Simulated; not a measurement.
# Li2Cd2P2, PBEsol: a self-consistent calculation at fixed positions

Program: an electronic-structure code (development build), plane waves with its own PAW datasets. The cell is a slab in vacuum. It was generated, and needn't be a real material.

## Input

Lengths are in Å, energies in eV and positions fractional. Keys for the starting density, mixing and convergence are left out.

```yaml
crystal:
  lattice:
    - [4.281799, 0.0, 0.0]
    - [2.249753, 3.689968, 0.0]
    - [0.0, 0.0, 22.0877802]
  atoms:
    - { symbol: Li, position: [0.805134, 0.766966, 0.38482817] }
    - { symbol: Li, position: [0.079892, 0.208262, 0.53538372] }
    - { symbol: Cd, position: [0.56216, 0.463372, 0.43325652] }
    - { symbol: Cd, position: [0.823802, 0.868706, 0.61517183] }
    - { symbol: P, position: [0.287156, 0.122062, 0.4222049] }
    - { symbol: P, position: [0.497244, 0.530901, 0.56376712] }
kpoints:
  mp_grid: { grid: [5, 5, 1], shift: [0.5, 0.5, 0.0] }
magnetization:
  spin_polarized: false
scf:
  occupations: { method: fermi_dirac }
  lower_state_search: "off"
hamiltonian:
  pseudopotentials: { kind: paw }
  xc: pbesol
efield:
  axis: 3
  dipole_correction: true
basis:
  ecutwfc: 420
```

## Result

- Free energy: -18254.2903 eV per cell, -3042.3817 eV per atom (its zero depends on the PAW datasets)
- Energy extrapolated to zero smearing: -18254.2899 eV per cell
- Valence electrons: 56
- k-points at the start of the run: 13
- Spin: not polarised

Electrons near each atom are the smooth valence density's integral over a sphere (radii in Å: Li 1.40, Cd 1.40, P 1.39). The spheres may overlap, only waves up to 11 Å⁻¹ are summed, and the values aren't ionic charges.

| Atom | Electrons |
|---|---|
| Li 1 | 3.13 |
| Li 2 | 2.95 |
| Cd 3 | 19.00 |
| Cd 4 | 18.65 |
| P 5 | 4.72 |
| P 6 | 4.39 |

Long-wave Fourier components of the smooth valence density, as its integral over the cell times exp(-iG·r), in electrons:

| h k l | d, Å | Re | Im |
|---|---|---|---|
| 0 0 1 | 22.088 | -46.9 | 3.37 |
| 0 0 2 | 11.044 | 24.1 | -2.71 |
| 0 0 3 | 7.363 | 2.13 | -3.11 |
| 0 0 4 | 5.522 | -21.3 | 11.5 |
| 0 0 5 | 4.418 | 27.7 | -17.7 |
| 1 1 0 | 3.751 | 7.63 | 8.62 |
| 1 1 1 | 3.698 | -18.0 | -11.8 |
| 1 1 -1 | 3.698 | 1.70 | 1.08 |
| 0 1 0 | 3.690 | -4.37 | 6.22 |
| 0 0 6 | 3.681 | -22.6 | 17.8 |
| 1 0 0 | 3.656 | -7.99 | 17.5 |
| 0 1 1 | 3.639 | -2.33 | 7.25 |
| 0 1 -1 | 3.639 | 13.7 | -14.3 |
| 1 0 1 | 3.607 | 2.01 | -4.13 |

This state isn't known to be the ground state.
